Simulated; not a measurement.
# Tl5I2O2, PBE: a self-consistent calculation at fixed positions

Program: an electronic-structure code (development build), plane waves with its own PAW datasets. The cell is a crystal's, with a point defect. It was generated, and needn't be a real material.

## Input

Lengths are in Å, energies in eV and positions fractional. Keys for the starting density, mixing and convergence are left out.

```yaml
crystal:
  lattice:
    - [3.581979, 6.364017, 0.045945]
    - [-3.683301, 6.422515, 0.036038]
    - [0.008816, 0.042122, 6.570565]
  atoms:
    - { symbol: Tl, position: [0.154559, 0.16355, 0.247999] }
    - { symbol: Tl, position: [0.840421, 0.319762, 0.752245] }
    - { symbol: Tl, position: [0.685025, 0.162664, 0.252683] }
    - { symbol: Tl, position: [0.157158, 0.676054, 0.25003] }
    - { symbol: Tl, position: [0.320231, 0.837875, 0.744969] }
    - { symbol: I, position: [0.670636, 0.669135, 0.252053] }
    - { symbol: I, position: [0.333837, 0.333735, 0.754767] }
    - { symbol: O, position: [0.998671, 0.998337, 0.995186] }
    - { symbol: O, position: [0.006044, 0.993105, 0.493934] }
kpoints:
  mp_grid: { grid: [3, 3, 3], shift: [0.5, 0.5, 0.0] }
magnetization:
  spin_polarized: false
scf:
  occupations: { method: cold, width: 0.1252 }
  lower_state_search: "off"
hamiltonian:
  pseudopotentials: { kind: paw }
  xc: pbe
total_charge: -2
basis:
  ecutwfc: 420
```

## Result

- Free energy: -73368.9086 eV per cell, -8152.1010 eV per atom (its zero depends on the PAW datasets)
- Energy extrapolated to zero smearing: -73368.9013 eV per cell
- Valence electrons: 113
- k-points at the start of the run: 14
- Spin: not polarised

Electrons near each atom are the smooth valence density's integral over a sphere (radii in Å: Tl 1.40, I 1.40, O 0.95). The spheres may overlap, only waves up to 11 Å⁻¹ are summed, and the values aren't ionic charges.

| Atom | Electrons |
|---|---|
| Tl 1 | 11.24 |
| Tl 2 | 11.21 |
| Tl 3 | 11.23 |
| Tl 4 | 11.22 |
| Tl 5 | 11.22 |
| I 6 | 15.13 |
| I 7 | 15.14 |
| O 8 | 5.48 |
| O 9 | 5.48 |

Long-wave Fourier components of the smooth valence density, as its integral over the cell times exp(-iG·r), in electrons:

| h k l | d, Å | Re | Im |
|---|---|---|---|
| 0 0 1 | 6.570 | 0.02 | -11.2 |
| 1 1 0 | 6.392 | 15.3 | -9.46 |
| 0 1 0 | 6.360 | 4.32 | -9.18 |
| 1 0 0 | 6.273 | 5.93 | -8.80 |
| 1 1 1 | 4.611 | 0.47 | 5.07 |
| 0 1 1 | 4.579 | 15.4 | -5.94 |
| 0 1 -1 | 4.561 | -16.1 | 3.90 |
| 1 0 1 | 4.557 | 16.8 | -6.25 |
| 1 1 -1 | 4.552 | -1.11 | -4.10 |
| 1 0 -1 | 4.517 | -16.3 | 6.00 |
| 1 2 0 | 3.702 | 25.7 | -2.08 |
| 2 1 0 | 3.650 | 25.8 | -1.15 |
| 1 -1 0 | 3.632 | 9.18 | 0.27 |
| 0 0 2 | 3.285 | -50.1 | 1.38 |

This state isn't known to be the ground state.
